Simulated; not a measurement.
# UCO5, PBE: a self-consistent calculation at fixed positions

Program: an electronic-structure code (development build), plane waves with its own PAW datasets. The cell matches entry 9004535 of the Crystallography Open Database, at 1.020 times its volume per atom.

## Input

Lengths are in Å, energies in eV and positions fractional. Keys for the starting density, mixing and convergence are left out.

```yaml
crystal:
  lattice:
    - [-2.43645942, 4.66803474, 2.16361623]
    - [2.43645942, -4.66803474, 2.16361623]
    - [2.43645942, 4.66803474, -2.16361623]
  atoms:
    - { symbol: U, position: [0.0, 0.0, 0.0] }
    - { symbol: C, position: [0.3864, 0.8864, 0.5] }
    - { symbol: O, position: [0.8071, 0.9951, 0.812] }
    - { symbol: O, position: [0.1831, 0.9951, 0.188] }
    - { symbol: O, position: [0.5066, 0.7704, 0.2638] }
    - { symbol: O, position: [0.5066, 0.2428, 0.7362] }
    - { symbol: O, position: [0.0795, 0.5795, 0.5] }
kpoints:
  mp_grid: { grid: [5, 6, 4], shift: [0.5, 0.0, 0.0] }
magnetization:
  spin_polarized: true
scf:
  occupations: { method: fermi_dirac, width: 0.1266 }
hamiltonian:
  pseudopotentials: { kind: paw }
  xc: pbe
basis:
  ecutwfc: 420
```

## Result

- Free energy: -17182.5881 eV per cell, -2454.6554 eV per atom (its zero depends on the PAW datasets)
- Energy extrapolated to zero smearing: -17182.5880 eV per cell
- Valence electrons: 48
- k-points at the start of the run: 62
- Spin: collinear, with every site's spin moment under 0.01 μB

Electrons near each atom are the smooth valence density's integral over a sphere (radii in Å: U 1.40, C 1.06, O 0.95). The spheres may overlap, only waves up to 11 Å⁻¹ are summed, and the values aren't ionic charges.

| Atom | Electrons |
|---|---|
| U 1 | 12.17 |
| C 2 | 6.00 |
| O 3 | 5.86 |
| O 4 | 5.86 |
| O 5 | 5.99 |
| O 6 | 5.99 |
| O 7 | 5.92 |

Long-wave Fourier components of the smooth valence density, as the integral over the cell of the density times exp(-iG·r), in electrons:

| h k l | d, Å | Re | Im |
|---|---|---|---|
| 1 -1 1 | 4.668 | 20.2 | 0.00 |
| 0 0 1 | 4.320 | 3.55 | 0.00 |
| 1 -1 0 | 4.320 | 3.55 | 0.00 |
| 0 1 -1 | 3.926 | 4.01 | -3.57 |
| 1 0 0 | 3.926 | 4.01 | -3.57 |
| 1 0 -1 | 3.236 | 13.7 | 3.85 |
| 0 1 0 | 3.236 | 13.7 | 3.85 |
| 0 1 -2 | 2.659 | -2.99 | 2.86 |
| 1 0 1 | 2.659 | -2.99 | 2.86 |
| 1 -2 1 | 2.659 | -2.99 | -2.86 |
| 2 -1 0 | 2.659 | -2.99 | 2.86 |
| 1 -1 2 | 2.623 | -9.75 | 0.00 |
| 2 -2 1 | 2.623 | -9.75 | 0.00 |
| 1 -2 2 | 2.526 | -9.01 | 2.89 |

This state isn't known to be the ground state. An open f shell has many self-consistent states, and a run often ends in a higher one.
